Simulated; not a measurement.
# Zr2Br2C, PBE: a self-consistent calculation at fixed positions

Program: an electronic-structure code (development build), plane waves with its own PAW datasets. The cell is a crystal's, with a point defect. It was generated, and needn't be a real material.

## Input

Lengths are in Å, energies in eV and positions fractional. Keys for the starting density, mixing and convergence are left out.

```yaml
crystal:
  lattice:
    - [3.640264, -0.020057, 0.003409]
    - [-1.837502, 3.128441, 0.018505]
    - [-1.816817, 1.111829, 9.540115]
  atoms:
    - { symbol: Zr, position: [0.207387, 0.795045, 0.63104] }
    - { symbol: Zr, position: [0.766125, 0.19053, 0.363779] }
    - { symbol: Br, position: [0.393019, 0.616326, 0.177249] }
    - { symbol: Br, position: [0.634956, 0.380855, 0.828932] }
    - { symbol: C, position: [0.159456, 0.846921, 0.962071] }
kpoints:
  mp_grid: { grid: [6, 6, 2], shift: [0.5, 0.0, 0.5] }
magnetization:
  spin_polarized: false
scf:
  occupations: { method: fermi_dirac, width: 0.0353 }
hamiltonian:
  pseudopotentials: { kind: paw }
  xc: pbe
basis:
  ecutwfc: 420
```

## Result

- Free energy: -14180.7026 eV per cell, -2836.1405 eV per atom (its zero depends on the PAW datasets)
- Energy extrapolated to zero smearing: -14180.6943 eV per cell
- Valence electrons: 42
- k-points at the start of the run: 36
- Spin: not polarised

Electrons near each atom are the smooth valence density's integral over a sphere (radii in Å: Zr 1.40, Br 1.40, C 1.06). The spheres may overlap, only waves up to 11 Å⁻¹ are summed, and the values aren't ionic charges.

| Atom | Electrons |
|---|---|
| Zr 1 | 9.88 |
| Zr 2 | 9.90 |
| Br 3 | 6.21 |
| Br 4 | 6.24 |
| C 5 | 3.29 |

Long-wave Fourier components of the smooth valence density, as the integral over the cell of the density times exp(-iG·r), in electrons:

| h k l | d, Å | Re | Im |
|---|---|---|---|
| 0 0 1 | 9.534 | -5.24 | 0.53 |
| 0 0 2 | 4.767 | -4.40 | 1.65 |
| 0 0 3 | 3.178 | 5.83 | 2.47 |
| 1 -1 -1 | 3.142 | -3.70 | -1.32 |
| 1 0 0 | 3.113 | -0.73 | -1.46 |
| 0 1 0 | 3.095 | 0.95 | 2.12 |
| 1 -1 0 | 3.082 | -10.8 | -2.40 |
| 0 1 1 | 3.055 | -8.59 | 1.50 |
| 1 0 -1 | 3.051 | -7.77 | -3.04 |
| 1 -1 -2 | 2.895 | 0.55 | -1.02 |
| 1 0 1 | 2.875 | 3.44 | -0.29 |
| 0 1 -1 | 2.845 | 2.22 | 1.42 |
| 1 -1 1 | 2.760 | 14.0 | -1.86 |
| 0 1 2 | 2.753 | 14.3 | 2.59 |

This state isn't known to be the ground state.
